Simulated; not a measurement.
# NiTb2Si4Al6, r2SCAN: a self-consistent calculation at fixed positions

Program: an electronic-structure code (development build), plane waves with its own PAW datasets. The cell is a known structure type with other elements put in, at an estimated volume. It was generated, and needn't be a real material.

## Input

Lengths are in Å, energies in eV and positions fractional. Keys for the starting density, mixing and convergence are left out.

```yaml
crystal:
  lattice:
    - [4.180556, 0.0, 0.0]
    - [-2.090278, 3.620472, 0.0]
    - [-2.090278, 1.206824, 17.10345]
  atoms:
    - { symbol: Ni, position: [0.0, 0.0, 0.0] }
    - { symbol: Tb, position: [0.43357, 0.56643, 0.30081] }
    - { symbol: Tb, position: [0.56643, 0.43357, 0.69919] }
    - { symbol: Si, position: [0.13491, 0.86509, 0.40473] }
    - { symbol: Si, position: [0.86509, 0.13491, 0.59527] }
    - { symbol: Al, position: [0.68206, 0.31794, 0.04608] }
    - { symbol: Al, position: [0.31794, 0.68206, 0.95392] }
    - { symbol: Al, position: [0.81494, 0.18506, 0.44472] }
    - { symbol: Al, position: [0.18506, 0.81494, 0.55528] }
    - { symbol: Si, position: [0.73371, 0.26629, 0.20103] }
    - { symbol: Si, position: [0.26629, 0.73371, 0.79897] }
    - { symbol: Al, position: [0.04996, 0.95004, 0.14988] }
    - { symbol: Al, position: [0.95004, 0.04996, 0.85012] }
kpoints:
  mp_grid: { grid: [5, 5, 1], shift: [0.0, 0.0, 0.0] }
magnetization:
  spin_polarized: false
scf:
  occupations: { method: fermi_dirac }
  lower_state_search: standard
hamiltonian:
  pseudopotentials: { kind: paw }
  xc: r2scan
basis:
  ecutwfc: 500
```

## Result

- Free energy: -31552.3470 eV per cell, -2427.1036 eV per atom (its zero depends on the PAW datasets)
- Energy extrapolated to zero smearing: -31552.1774 eV per cell
- Valence electrons: 90
- k-points at the start of the run: 9
- Spin: not polarised

Electrons near each atom are the smooth valence density's integral over a sphere (radii in Å: Ni 1.38, Tb 1.40, Si 1.40, Al 1.40). The spheres may overlap, only waves up to 11 Å⁻¹ are summed, and the values aren't ionic charges.

| Atom | Electrons |
|---|---|
| Ni 1 | 17.88 |
| Tb 2 | 16.80 |
| Tb 3 | 16.80 |
| Si 4 | 3.52 |
| Si 5 | 3.52 |
| Al 6 | 2.10 |
| Al 7 | 2.10 |
| Al 8 | 2.14 |
| Al 9 | 2.14 |
| Si 10 | 3.47 |
| Si 11 | 3.47 |
| Al 12 | 2.07 |
| Al 13 | 2.07 |

Long-wave Fourier components of the smooth valence density, as its integral over the cell times exp(-iG·r), in electrons:

| h k l | d, Å | Re | Im |
|---|---|---|---|
| 0 0 1 | 17.103 | 5.59 | 0.00 |
| 0 0 2 | 8.552 | -7.58 | 0.00 |
| 0 0 3 | 5.701 | 36.6 | 0.00 |
| 0 0 4 | 4.276 | 21.7 | 0.00 |
| 1 0 0 | 3.611 | -5.50 | 0.00 |
| 0 1 0 | 3.611 | -5.50 | 0.00 |
| 1 -1 -1 | 3.611 | -5.52 | 0.00 |
| 1 0 -1 | 3.585 | 27.6 | 0.00 |
| 0 1 1 | 3.585 | 27.6 | 0.00 |
| 1 -1 0 | 3.585 | 27.6 | 0.00 |
| 1 0 1 | 3.484 | 12.1 | 0.00 |
| 0 1 -1 | 3.484 | 12.1 | 0.00 |
| 1 -1 -2 | 3.484 | 12.1 | 0.00 |
| 0 0 5 | 3.421 | -4.31 | 0.00 |

This state isn't known to be the ground state.
